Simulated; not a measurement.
# CaCr3, r2SCAN: a self-consistent calculation at fixed positions

Program: an electronic-structure code (development build), plane waves with its own PAW datasets. The cell is a known structure type with other elements put in, at an estimated volume. It was generated, and needn't be a real material.

## Input

Lengths are in Å, energies in eV and positions fractional. Keys for the starting density, mixing and convergence are left out.

```yaml
crystal:
  lattice:
    - [3.928573, 0.0, 0.0]
    - [0.0, 3.928573, 0.0]
    - [0.0, 0.0, 3.928573]
  atoms:
    - { symbol: Ca, position: [0.0, 0.0, 0.0] }
    - { symbol: Cr, position: [0.0, 0.5, 0.5] }
    - { symbol: Cr, position: [0.5, 0.0, 0.5] }
    - { symbol: Cr, position: [0.5, 0.5, 0.0] }
kpoints:
  mp_grid: { grid: [5, 5, 5], shift: [0.5, 0.5, 0.5] }
magnetization:
  spin_polarized: false
scf:
  occupations: { method: methfessel_paxton, width: 0.1824 }
  lower_state_search: "off"
hamiltonian:
  pseudopotentials: { kind: paw }
  xc: r2scan
basis:
  ecutwfc: 500
```

## Result

- Free energy: -11963.0087 eV per cell, -2990.7522 eV per atom (its zero depends on the PAW datasets)
- Energy extrapolated to zero smearing: -11963.0077 eV per cell
- Valence electrons: 52
- k-points at the start of the run: 10
- Spin: not polarised

Electrons near each atom are the smooth valence density's integral over a sphere (radii in Å: Ca 1.40, Cr 1.40). The spheres may overlap, only waves up to 11 Å⁻¹ are summed, and the values aren't ionic charges.

| Atom | Electrons |
|---|---|
| Ca 1 | 9.03 |
| Cr 2 | 13.35 |
| Cr 3 | 13.35 |
| Cr 4 | 13.35 |

Long-wave Fourier components of the smooth valence density, as its integral over the cell times exp(-iG·r), in electrons:

| h k l | d, Å | Re | Im |
|---|---|---|---|
| 0 0 1 | 3.929 | -4.00 | 0.00 |
| 0 1 0 | 3.929 | -4.00 | 0.00 |
| 1 0 0 | 3.929 | -4.00 | 0.00 |
| 0 1 1 | 2.778 | -3.56 | 0.00 |
| 0 1 -1 | 2.778 | -3.56 | 0.00 |
| 1 0 1 | 2.778 | -3.56 | 0.00 |
| 1 0 -1 | 2.778 | -3.56 | 0.00 |
| 1 1 0 | 2.778 | -3.56 | 0.00 |
| 1 -1 0 | 2.778 | -3.56 | 0.00 |
| 1 1 1 | 2.268 | 26.5 | 0.00 |
| 1 1 -1 | 2.268 | 26.5 | 0.00 |
| 1 -1 1 | 2.268 | 26.5 | 0.00 |
| 1 -1 -1 | 2.268 | 26.5 | 0.00 |
| 0 0 2 | 1.964 | 22.7 | 0.00 |

This state isn't known to be the ground state.
